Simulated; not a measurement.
# Dy4Au4, PBE: a self-consistent calculation at fixed positions

Program: an electronic-structure code (development build), plane waves with its own PAW datasets. The cell is strained, with displaced atoms. It was generated, and needn't be a real material.

## Input

Lengths are in Å, energies in eV and positions fractional. Keys for the starting density, mixing and convergence are left out.

```yaml
crystal:
  lattice:
    - [3.581022, 3.535798, -3.466948]
    - [-3.556623, 3.547641, 3.50319]
    - [3.642915, 0.03032, 3.559161]
  atoms:
    - { symbol: Dy, position: [0.247485, 0.222018, 0.478995] }
    - { symbol: Dy, position: [0.79773, 0.779753, 0.495989] }
    - { symbol: Dy, position: [0.509787, 0.966083, 0.041626] }
    - { symbol: Dy, position: [0.998701, 0.50565, 0.017055] }
    - { symbol: Au, position: [0.999893, 0.977417, 0.999605] }
    - { symbol: Au, position: [0.546863, 0.542435, 0.971055] }
    - { symbol: Au, position: [0.708745, 0.218064, 0.471163] }
    - { symbol: Au, position: [0.249436, 0.750151, 0.430944] }
kpoints:
  mp_grid: { grid: [3, 3, 4], shift: [0.0, 0.0, 0.5] }
magnetization:
  spin_polarized: false
scf:
  occupations: { method: fermi_dirac }
  lower_state_search: "off"
hamiltonian:
  pseudopotentials: { kind: paw }
  xc: pbe
basis:
  ecutwfc: 420
```

## Result

- Free energy: -95009.6965 eV per cell, -11876.2121 eV per atom (its zero depends on the PAW datasets)
- Energy extrapolated to zero smearing: -95008.1779 eV per cell
- Valence electrons: 156
- k-points at the start of the run: 18
- Spin: not polarised

Electrons near each atom are the smooth valence density's integral over a sphere (radii in Å: Dy 1.40, Au 1.40). The spheres may overlap, only waves up to 11 Å⁻¹ are summed, and the values aren't ionic charges.

| Atom | Electrons |
|---|---|
| Dy 1 | 17.95 |
| Dy 2 | 18.04 |
| Dy 3 | 18.14 |
| Dy 4 | 17.99 |
| Au 5 | 17.98 |
| Au 6 | 17.92 |
| Au 7 | 17.94 |
| Au 8 | 18.02 |

Long-wave Fourier components of the smooth valence density, as its integral over the cell times exp(-iG·r), in electrons:

| h k l | d, Å | Re | Im |
|---|---|---|---|
| 0 1 0 | 5.782 | 9.61 | 11.3 |
| 1 0 0 | 5.768 | 1.91 | 4.73 |
| 0 0 1 | 5.091 | 0.97 | -15.4 |
| 1 -1 0 | 4.987 | 0.19 | -4.41 |
| 1 0 1 | 3.862 | -5.40 | 5.23 |
| 0 1 -1 | 3.828 | -10.3 | 15.3 |
| 0 1 1 | 3.814 | -6.13 | 4.37 |
| 1 0 -1 | 3.773 | 5.63 | 4.56 |
| 1 -1 1 | 3.605 | -2.82 | 19.1 |
| 1 1 0 | 3.542 | -4.49 | 2.93 |
| 1 -1 -1 | 3.521 | -3.86 | -7.83 |
| 1 -2 0 | 3.013 | 4.70 | 0.35 |
| 2 -1 0 | 3.006 | 6.59 | -3.17 |
| 1 1 1 | 2.924 | 0.66 | -12.9 |

This state isn't known to be the ground state.
